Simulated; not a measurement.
# BeAu, PBEsol: a self-consistent calculation at fixed positions

Program: an electronic-structure code (development build), plane waves with its own PAW datasets. The cell is a known structure type with other elements put in, at an estimated volume. It was generated, and needn't be a real material.

## Input

Lengths are in Å, energies in eV and positions fractional. Keys for the starting density, mixing and convergence are left out.

```yaml
crystal:
  lattice:
    - [2.932, 0.0, 0.0]
    - [0.0, 2.932, 0.0]
    - [0.0, 0.0, 2.932]
  atoms:
    - { symbol: Be, position: [0.0, 0.0, 0.0] }
    - { symbol: Au, position: [0.5, 0.5, 0.5] }
kpoints:
  mp_grid: { grid: [6, 6, 6], shift: [0.5, 0.5, 0.5] }
magnetization:
  spin_polarized: false
scf:
  occupations: { method: fermi_dirac }
  lower_state_search: "off"
hamiltonian:
  pseudopotentials: { kind: paw }
  xc: pbesol
basis:
  ecutwfc: 420
```

## Result

- Free energy: -13097.8229 eV per cell, -6548.9114 eV per atom (its zero depends on the PAW datasets)
- Energy extrapolated to zero smearing: -13097.8132 eV per cell
- Valence electrons: 21
- k-points at the start of the run: 10
- Spin: not polarised

Electrons near each atom are the smooth valence density's integral over a sphere (radii in Å: Be 1.31, Au 1.40). The spheres may overlap, only waves up to 11 Å⁻¹ are summed, and the values aren't ionic charges.

| Atom | Electrons |
|---|---|
| Be 1 | 1.98 |
| Au 2 | 18.07 |

Long-wave Fourier components of the smooth valence density, as the integral over the cell of the density times exp(-iG·r), in electrons:

| h k l | d, Å | Re | Im |
|---|---|---|---|
| 0 0 1 | 2.932 | -10.9 | 0.00 |
| 0 1 0 | 2.932 | -10.9 | 0.00 |
| 1 0 0 | 2.932 | -10.9 | 0.00 |
| 0 1 1 | 2.073 | 7.46 | 0.00 |
| 0 1 -1 | 2.073 | 7.46 | 0.00 |
| 1 0 1 | 2.073 | 7.46 | 0.00 |
| 1 0 -1 | 2.073 | 7.46 | 0.00 |
| 1 1 0 | 2.073 | 7.46 | 0.00 |
| 1 -1 0 | 2.073 | 7.46 | 0.00 |
| 1 1 1 | 1.693 | -5.13 | 0.00 |
| 1 1 -1 | 1.693 | -5.13 | 0.00 |
| 1 -1 1 | 1.693 | -5.13 | 0.00 |
| 1 -1 -1 | 1.693 | -5.13 | 0.00 |
| 0 0 2 | 1.466 | 3.48 | 0.00 |

This state isn't known to be the ground state.
